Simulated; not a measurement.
# CaB6, a composed functional: a self-consistent calculation at fixed positions

Program: an electronic-structure code (development build), plane waves with its own PAW datasets. The cell is strained, with displaced atoms. It was generated, and needn't be a real material.

## Input

Lengths are in Å, energies in eV and positions fractional. Keys for the starting density, mixing and convergence are left out.

```yaml
crystal:
  lattice:
    - [4.022932, 0.040413, 0.068286]
    - [0.040413, 4.098915, -0.010649]
    - [0.068286, -0.010649, 3.816916]
  atoms:
    - { symbol: Ca, position: [0.996846, 0.006862, 0.003304] }
    - { symbol: B, position: [0.49014, 0.492901, 0.19743] }
    - { symbol: B, position: [0.502098, 0.508534, 0.795517] }
    - { symbol: B, position: [0.200627, 0.493464, 0.503622] }
    - { symbol: B, position: [0.799857, 0.491275, 0.48809] }
    - { symbol: B, position: [0.502146, 0.206025, 0.498498] }
    - { symbol: B, position: [0.495571, 0.796914, 0.507471] }
kpoints:
  mp_grid: { grid: [3, 3, 3], shift: [0, 0, 0] }
magnetization:
  spin_polarized: false
scf:
  occupations: { method: methfessel_paxton, width: 0.0146 }
hamiltonian:
  pseudopotentials: { kind: paw }
  xc:
    exchange: pbe
    correlation: pbe
    exx: { coeff: 0.43, omega: 0.266 }
basis:
  ecutwfc: 420
```

## Result

The hybrid ran on the mesh above. Its free energy and density were then corrected to a 5×5×5 mesh, by adding the change that a PBE run showed between the two meshes.

- Free energy: -2756.9692 eV per cell, -393.8527 eV per atom (its zero depends on the PAW datasets)
- Valence electrons: 28
- k-points at the start of the run: 14
- Spin: not polarised

Electrons near each atom are the smooth valence density's integral over a sphere (radii in Å: Ca 1.40, B 1.15). The spheres may overlap, only waves up to 11 Å⁻¹ are summed, and the values aren't ionic charges.

| Atom | Electrons |
|---|---|
| Ca 1 | 8.40 |
| B 2 | 4.08 |
| B 3 | 4.14 |
| B 4 | 3.94 |
| B 5 | 3.88 |
| B 6 | 3.88 |
| B 7 | 3.78 |

Long-wave Fourier components of the smooth valence density, as its integral over the cell times exp(-iG·r), in electrons:

| h k l | d, Å | Re | Im |
|---|---|---|---|
| 0 1 0 | 4.098 | -0.21 | -0.50 |
| 1 0 0 | 4.021 | -0.04 | 0.00 |
| 0 0 1 | 3.815 | 0.12 | -0.14 |
| 1 1 0 | 2.899 | 6.66 | -0.10 |
| 1 -1 0 | 2.842 | 6.38 | 0.46 |
| 1 0 1 | 2.817 | 6.30 | -0.11 |
| 0 1 -1 | 2.801 | 6.49 | -0.03 |
| 0 1 1 | 2.784 | 6.06 | -0.12 |
| 1 0 -1 | 2.720 | 5.98 | 0.31 |
| 1 1 1 | 2.332 | 6.19 | -0.14 |
| 1 -1 1 | 2.311 | 5.90 | 0.21 |
| 1 1 -1 | 2.285 | 5.72 | -0.01 |
| 1 -1 -1 | 2.248 | 5.90 | 0.32 |
| 0 2 0 | 2.049 | 5.10 | -0.18 |

This state isn't known to be the ground state.
